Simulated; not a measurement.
# Pd3Dy, PBE: a self-consistent calculation at fixed positions

Program: an electronic-structure code (development build), plane waves with its own PAW datasets. The cell is a known structure type with other elements put in, then strained and with its atoms displaced. It was generated, and needn't be a real material.

## Input

Lengths are in Å, energies in eV and positions fractional. Keys for the starting density, mixing and convergence are left out.

```yaml
crystal:
  lattice:
    - [4.145406, 0.007108, -0.00277]
    - [0.007108, 4.149706, -0.013452]
    - [-0.00277, -0.013452, 4.132087]
  atoms:
    - { symbol: Pd, position: [0.980423, 0.480952, 0.510551] }
    - { symbol: Pd, position: [0.521478, 0.96956, 0.482836] }
    - { symbol: Pd, position: [0.530068, 0.454615, 0.013311] }
    - { symbol: Dy, position: [0.998527, 0.9698, 0.985811] }
kpoints:
  mp_grid: { grid: [4, 4, 4], shift: [0.0, 0.0, 0.5] }
magnetization:
  spin_polarized: false
scf:
  occupations: { method: fermi_dirac }
  lower_state_search: "off"
hamiltonian:
  pseudopotentials: { kind: paw }
  xc: pbe
basis:
  ecutwfc: 420
```

## Result

- Free energy: -31523.0298 eV per cell, -7880.7574 eV per atom (its zero depends on the PAW datasets)
- Energy extrapolated to zero smearing: -31522.6006 eV per cell
- Valence electrons: 74
- k-points at the start of the run: 32
- Spin: not polarised

Electrons near each atom are the smooth valence density's integral over a sphere (radii in Å: Pd 1.40, Dy 1.40). The spheres may overlap, only waves up to 11 Å⁻¹ are summed, and the values aren't ionic charges.

| Atom | Electrons |
|---|---|
| Pd 1 | 17.31 |
| Pd 2 | 17.30 |
| Pd 3 | 17.30 |
| Dy 4 | 18.02 |

Long-wave Fourier components of the smooth valence density, as its integral over the cell times exp(-iG·r), in electrons:

| h k l | d, Å | Re | Im |
|---|---|---|---|
| 0 1 0 | 4.150 | 1.18 | -0.12 |
| 1 0 0 | 4.145 | 1.32 | 6.49 |
| 0 0 1 | 4.132 | 1.03 | -0.41 |
| 1 1 0 | 2.938 | 1.05 | 0.18 |
| 0 1 -1 | 2.938 | 1.54 | -1.72 |
| 1 0 -1 | 2.928 | 0.89 | -4.68 |
| 1 -1 0 | 2.928 | 0.14 | -3.82 |
| 1 0 1 | 2.925 | 1.37 | 3.36 |
| 0 1 1 | 2.918 | 1.24 | -1.64 |
| 1 1 -1 | 2.401 | 38.0 | 5.20 |
| 1 -1 1 | 2.393 | 36.9 | -8.55 |
| 1 1 1 | 2.388 | 37.8 | 6.24 |
| 1 -1 -1 | 2.385 | 36.5 | -9.62 |
| 0 2 0 | 2.075 | 29.8 | 12.3 |

This state isn't known to be the ground state.
